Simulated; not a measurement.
# O4Ca4Co4, PBE +U: a self-consistent calculation at fixed positions

Program: an electronic-structure code (development build), plane waves with its own PAW datasets. The cell is a known structure type with other elements put in, at an estimated volume. It was generated, and needn't be a real material.

## Input

Lengths are in Å, energies in eV and positions fractional. Keys for the starting density, mixing and convergence are left out.

```yaml
crystal:
  lattice:
    - [0.0, 0.0, 4.73898782]
    - [4.4998036, -4.4998036, 2.36949391]
    - [4.4998036, 4.4998036, -2.36949391]
  atoms:
    - { symbol: O, position: [0.0, 0.2917, 0.2917] }
    - { symbol: O, position: [0.2917, 0.7083, 0.2917] }
    - { symbol: O, position: [0.0, 0.7083, 0.7083] }
    - { symbol: O, position: [0.7083, 0.2917, 0.7083] }
    - { symbol: Ca, position: [0.1736, 0.3264, 0.6736] }
    - { symbol: Ca, position: [0.5, 0.3264, 0.3264] }
    - { symbol: Ca, position: [0.8264, 0.6736, 0.3264] }
    - { symbol: Ca, position: [0.5, 0.6736, 0.6736] }
    - { symbol: Co, position: [0.1483, 0.0, 0.2966] }
    - { symbol: Co, position: [0.1483, 0.7034, 0.0] }
    - { symbol: Co, position: [0.8517, 0.0, 0.7034] }
    - { symbol: Co, position: [0.8517, 0.2966, 0.0] }
kpoints:
  mp_grid: { grid: [4, 3, 3], shift: [0.5, 0.5, 0.5] }
magnetization:
  spin_polarized: true
scf:
  occupations: { method: fermi_dirac }
hamiltonian:
  pseudopotentials: { kind: paw }
  xc: pbe
  hubbard:
    projectors: all-electron-ortho-atomic
    sites: [{ species: Co, l: d, u_eff: 2.0 }]
basis:
  ecutwfc: 420
```

## Result

- Free energy: -30041.3856 eV per cell, -2503.4488 eV per atom (its zero depends on the PAW datasets)
- Energy extrapolated to zero smearing: -30041.3330 eV per cell
- Valence electrons: 132
- k-points at the start of the run: 18 (the crystal's symmetry wasn't imposed)
- Spin: collinear
- Total spin moment of the cell: about 4.3 μB

Electrons near each atom are the smooth valence density's integral over a sphere (radii in Å: O 0.95, Ca 1.40, Co 1.39). The spheres may overlap, only waves up to 11 Å⁻¹ are summed, and the values aren't ionic charges. The spin moments are the program's own, from other spheres that don't overlap.

| Atom | Electrons | Spin moment, μB |
|---|---|---|
| O 1 | 5.73 | -0.01 |
| O 2 | 5.73 | -0.01 |
| O 3 | 5.73 | -0.01 |
| O 4 | 5.73 | -0.01 |
| Ca 5 | 8.63 | -0.06 |
| Ca 6 | 8.63 | -0.06 |
| Ca 7 | 8.63 | -0.06 |
| Ca 8 | 8.63 | -0.06 |
| Co 9 | 17.00 | 1.26 |
| Co 10 | 17.00 | 1.26 |
| Co 11 | 17.00 | 1.26 |
| Co 12 | 17.00 | 1.26 |

Long-wave Fourier components of the smooth valence density, as its integral over the cell times exp(-iG·r), in electrons:

| h k l | d, Å | Re | Im |
|---|---|---|---|
| 0 0 1 | 6.364 | 1.03 | 0.00 |
| 0 1 0 | 6.364 | 1.03 | 0.00 |
| 0 1 1 | 4.500 | -9.43 | 0.00 |
| 0 1 -1 | 4.500 | -9.43 | 0.00 |
| 1 0 0 | 4.193 | 34.3 | 0.00 |
| 1 0 -1 | 4.193 | 34.3 | 0.00 |
| 1 1 0 | 4.193 | 34.3 | 0.00 |
| 1 1 -1 | 4.193 | 34.3 | 0.00 |
| 0 0 2 | 3.182 | -24.9 | 0.00 |
| 0 2 0 | 3.182 | -24.9 | 0.00 |
| 1 0 1 | 3.068 | -7.04 | 0.04 |
| 1 0 -2 | 3.068 | -7.04 | -0.04 |
| 1 1 1 | 3.068 | -7.04 | -0.04 |
| 1 1 -2 | 3.068 | -7.04 | 0.04 |

This state isn't known to be the ground state.
